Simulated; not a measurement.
# Ba2Fe4S5Nb, r2SCAN +U: a self-consistent calculation at fixed positions

Program: an electronic-structure code (development build), plane waves with its own PAW datasets. The cell is a crystal's, with a point defect. It was generated, and needn't be a real material.

## Input

Lengths are in Å, energies in eV and positions fractional. Keys for the starting density, mixing and convergence are left out.

```yaml
crystal:
  lattice:
    - [4.362504, 5.542628, 0.001232]
    - [4.329494, -5.516785, -0.004319]
    - [0.001858, -0.002615, -5.16489]
  atoms:
    - { symbol: Ba, position: [0.689769, 0.323671, 0.755019] }
    - { symbol: Ba, position: [0.320876, 0.683206, 0.247602] }
    - { symbol: Fe, position: [0.843696, 0.842692, 0.993315] }
    - { symbol: Fe, position: [0.161847, 0.157357, 0.495552] }
    - { symbol: Fe, position: [0.146664, 0.150856, 0.005807] }
    - { symbol: Fe, position: [0.848107, 0.851158, 0.495853] }
    - { symbol: S, position: [0.586425, 0.833502, 0.747721] }
    - { symbol: Nb, position: [0.420029, 0.165653, 0.245585] }
    - { symbol: S, position: [0.830344, 0.582657, 0.245587] }
    - { symbol: S, position: [0.170354, 0.411242, 0.75007] }
    - { symbol: S, position: [0.112904, 0.885603, 0.744074] }
    - { symbol: S, position: [0.883824, 0.113275, 0.246279] }
  symmetry: { detect: false, time_reversal: true }
kpoints:
  mp_grid: { grid: [3, 3, 4], shift: [0.5, 0.5, 0.5] }
magnetization:
  spin_polarized: true
scf:
  occupations: { method: gaussian, width: 0.0105 }
  lower_state_search: "off"
hamiltonian:
  pseudopotentials: { kind: paw }
  xc: r2scan
  hubbard:
    projectors: all-electron-ortho-atomic
    sites: [{ species: Fe, l: d, u: 2.61, j: 0.85 }]
total_charge: 1
basis:
  ecutwfc: 500
```

## Result

- Free energy: -38979.6849 eV per cell, -3248.3071 eV per atom (its zero depends on the PAW datasets)
- Energy extrapolated to zero smearing: -38979.6848 eV per cell
- Valence electrons: 126
- k-points at the start of the run: 18
- Spin: collinear
- Total spin moment of the cell: about -5.0 μB

Electrons near each atom are the smooth valence density's integral over a sphere (radii in Å: Ba 1.40, Fe 1.40, S 1.32, Nb 1.40). The spheres may overlap, only waves up to 11 Å⁻¹ are summed, and the values aren't ionic charges. The spin moments are the program's own, from other spheres that don't overlap.

| Atom | Electrons | Spin moment, μB |
|---|---|---|
| Ba 1 | 7.33 | -0.06 |
| Ba 2 | 7.31 | -0.07 |
| Fe 3 | 16.02 | -3.07 |
| Fe 4 | 16.21 | 2.55 |
| Fe 5 | 16.22 | 2.55 |
| Fe 6 | 16.01 | -3.06 |
| S 7 | 5.49 | -0.14 |
| Nb 8 | 11.57 | -1.45 |
| S 9 | 5.47 | -0.14 |
| S 10 | 5.45 | 0.06 |
| S 11 | 5.65 | -0.04 |
| S 12 | 5.69 | -0.05 |

Long-wave Fourier components of the smooth valence density, as its integral over the cell times exp(-iG·r), in electrons:

| h k l | d, Å | Re | Im |
|---|---|---|---|
| 1 0 0 | 6.854 | 25.8 | -2.61 |
| 0 1 0 | 6.814 | 34.1 | -5.30 |
| 1 -1 0 | 5.530 | 49.4 | -5.37 |
| 0 0 1 | 5.165 | 0.57 | -6.21 |
| 1 1 0 | 4.346 | -18.4 | 2.01 |
| 1 0 -1 | 4.125 | 5.51 | -3.24 |
| 1 0 1 | 4.125 | -4.53 | 5.45 |
| 0 1 1 | 4.119 | -3.82 | -2.78 |
| 0 1 -1 | 4.114 | 3.26 | 3.29 |
| 1 -1 -1 | 3.776 | 4.89 | 0.51 |
| 1 -1 1 | 3.773 | -5.22 | -0.20 |
| 2 0 0 | 3.427 | -20.4 | 4.36 |
| 0 2 0 | 3.407 | -23.8 | -3.53 |
| 2 -1 0 | 3.401 | 32.0 | 3.47 |

This state isn't known to be the ground state.
